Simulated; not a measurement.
# BaBr2CoO5, PBE with spin-orbit coupling: a self-consistent calculation at fixed positions

Program: an electronic-structure code (development build), plane waves with its own PAW datasets. The cell is a known structure type with other elements put in, then strained and with its atoms displaced. It was generated, and needn't be a real material.

## Input

Lengths are in Å, energies in eV and positions fractional. Keys for the starting density, mixing and convergence are left out.

```yaml
crystal:
  lattice:
    - [-0.022843, 5.989826, 0.039206]
    - [3.890324, -0.014605, -0.032778]
    - [1.984525, 2.948773, -5.92843]
  atoms:
    - { symbol: Ba, position: [0.006594, 0.000399, 0.997109] }
    - { symbol: Br, position: [0.705151, 0.214053, 0.59709] }
    - { symbol: Br, position: [0.291879, 0.809918, 0.410213] }
    - { symbol: Co, position: [0.49781, 0.491376, 0.014421] }
    - { symbol: O, position: [0.501665, 0.012842, 0.000189] }
    - { symbol: O, position: [0.108196, 0.35223, 0.292954] }
    - { symbol: O, position: [0.596805, 0.358243, 0.294056] }
    - { symbol: O, position: [0.885655, 0.644512, 0.704683] }
    - { symbol: O, position: [0.410931, 0.657681, 0.706277] }
kpoints:
  mp_grid: { grid: [4, 5, 3], shift: [0.0, 0.0, 0.5] }
magnetization:
  noncollinear: true
  spin_orbit: true
scf:
  occupations: { method: fermi_dirac }
hamiltonian:
  pseudopotentials: { kind: paw_fr }
  xc: pbe
basis:
  ecutwfc: 420
```

## Result

- Free energy: -19473.7501 eV per cell, -2163.7500 eV per atom (its zero depends on the PAW datasets)
- Energy extrapolated to zero smearing: -19473.6129 eV per cell
- Valence electrons: 71
- k-points at the start of the run: 31
- Spin: spinor wavefunctions, with every site's spin moment under 0.01 μB

Electrons near each atom are the smooth valence density's integral over a sphere (radii in Å: Ba 1.40, Br 1.40, Co 1.39, O 0.95). The spheres may overlap, only waves up to 11 Å⁻¹ are summed, and the values aren't ionic charges.

| Atom | Electrons |
|---|---|
| Ba 1 | 7.31 |
| Br 2 | 5.73 |
| Br 3 | 5.73 |
| Co 4 | 16.61 |
| O 5 | 5.55 |
| O 6 | 5.38 |
| O 7 | 5.39 |
| O 8 | 5.37 |
| O 9 | 5.37 |

Long-wave Fourier components of the smooth valence density, as its integral over the cell times exp(-iG·r), in electrons:

| h k l | d, Å | Re | Im |
|---|---|---|---|
| 0 0 1 | 5.931 | 13.0 | -1.11 |
| 1 0 0 | 5.375 | -17.4 | -0.09 |
| 1 0 1 | 5.319 | -17.8 | 0.67 |
| 0 1 1 | 3.715 | -13.9 | 0.18 |
| 0 1 0 | 3.678 | -13.6 | -1.09 |
| 1 0 -1 | 3.320 | -7.78 | -1.27 |
| 1 0 2 | 3.280 | -7.53 | 1.80 |
| 1 -1 0 | 3.273 | 6.92 | -1.50 |
| 1 1 1 | 3.251 | 7.34 | 0.54 |
| 2 0 1 | 2.995 | 7.97 | -1.09 |
| 0 0 2 | 2.965 | 7.08 | -2.30 |
| 1 -1 -1 | 2.892 | 15.1 | 0.78 |
| 1 1 2 | 2.860 | 14.6 | -0.46 |
| 1 1 0 | 2.842 | 14.6 | -0.02 |

A later search on this cell and these settings reached a state 20 meV per atom lower, so the state above isn't the ground state.
